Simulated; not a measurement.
# Ga2Mo10Si4, revPBE: a self-consistent calculation at fixed positions

Program: an electronic-structure code (development build), plane waves with its own PAW datasets. The cell is a known structure type with other elements put in, then strained and with its atoms displaced. It was generated, and needn't be a real material.

## Input

Lengths are in Å, energies in eV and positions fractional. Keys for the starting density, mixing and convergence are left out.

```yaml
crystal:
  lattice:
    - [-0.056373, 6.205224, 0.010983]
    - [6.310406, -0.056373, -0.024947]
    - [3.149901, 3.06435, -5.871691]
  atoms:
    - { symbol: Ga, position: [0.247953, 0.252715, 0.496284] }
    - { symbol: Ga, position: [0.736497, 0.750155, 0.515163] }
    - { symbol: Mo, position: [0.787629, 0.290839, 0.73073] }
    - { symbol: Mo, position: [0.29266, 0.496922, 0.726495] }
    - { symbol: Mo, position: [0.475576, 0.964491, 0.726626] }
    - { symbol: Mo, position: [0.966907, 0.785514, 0.727846] }
    - { symbol: Mo, position: [0.69056, 0.505906, 0.288773] }
    - { symbol: Mo, position: [0.188792, 0.685397, 0.287804] }
    - { symbol: Mo, position: [0.025048, 0.179426, 0.295164] }
    - { symbol: Mo, position: [0.503744, 0.012755, 0.28106] }
    - { symbol: Mo, position: [0.993737, 0.014606, 0.984498] }
    - { symbol: Mo, position: [0.504545, 0.516398, 0.998324] }
    - { symbol: Si, position: [0.866742, 0.368946, 0.014522] }
    - { symbol: Si, position: [0.37891, 0.123775, 0.00558] }
    - { symbol: Si, position: [0.114558, 0.624315, 0.012992] }
    - { symbol: Si, position: [0.612316, 0.870265, 0.009553] }
kpoints:
  mp_grid: { grid: [4, 3, 3], shift: [0.0, 0.0, 0.0] }
magnetization:
  spin_polarized: false
scf:
  occupations: { method: cold, width: 0.0118 }
  lower_state_search: "off"
hamiltonian:
  pseudopotentials: { kind: paw }
  xc: revpbe
basis:
  ecutwfc: 420
```

## Result

- Free energy: -59736.2029 eV per cell, -3733.5127 eV per atom (its zero depends on the PAW datasets)
- Energy extrapolated to zero smearing: -59736.2030 eV per cell
- Valence electrons: 182
- k-points at the start of the run: 19
- Spin: not polarised

Electrons near each atom are the smooth valence density's integral over a sphere (radii in Å: Ga 1.40, Mo 1.40, Si 1.40). The spheres may overlap, only waves up to 11 Å⁻¹ are summed, and the values aren't ionic charges.

| Atom | Electrons |
|---|---|
| Ga 1 | 12.55 |
| Ga 2 | 12.59 |
| Mo 3 | 12.89 |
| Mo 4 | 12.84 |
| Mo 5 | 12.87 |
| Mo 6 | 12.89 |
| Mo 7 | 12.83 |
| Mo 8 | 12.85 |
| Mo 9 | 12.79 |
| Mo 10 | 12.93 |
| Mo 11 | 13.00 |
| Mo 12 | 13.13 |
| Si 13 | 4.70 |
| Si 14 | 4.70 |
| Si 15 | 4.70 |
| Si 16 | 4.87 |

Long-wave Fourier components of the smooth valence density, as its integral over the cell times exp(-iG·r), in electrons:

| h k l | d, Å | Re | Im |
|---|---|---|---|
| 0 0 1 | 5.864 | -5.75 | 2.25 |
| 0 1 1 | 5.575 | -3.35 | 0.20 |
| 0 1 0 | 5.538 | -0.42 | 2.25 |
| 1 0 0 | 5.492 | -1.51 | 0.09 |
| 1 0 1 | 5.477 | -3.69 | 2.17 |
| 1 -1 0 | 4.464 | 13.1 | 2.98 |
| 1 1 1 | 4.385 | 13.7 | -0.16 |
| 1 -1 -1 | 3.566 | 0.11 | 0.77 |
| 1 -1 1 | 3.539 | -4.47 | -0.07 |
| 1 1 2 | 3.517 | -0.83 | 1.72 |
| 1 1 0 | 3.506 | -0.31 | -2.24 |
| 0 1 2 | 3.335 | 3.74 | -0.46 |
| 1 0 -1 | 3.313 | 2.74 | 0.71 |
| 0 1 -1 | 3.312 | 3.31 | 0.10 |

This state isn't known to be the ground state.
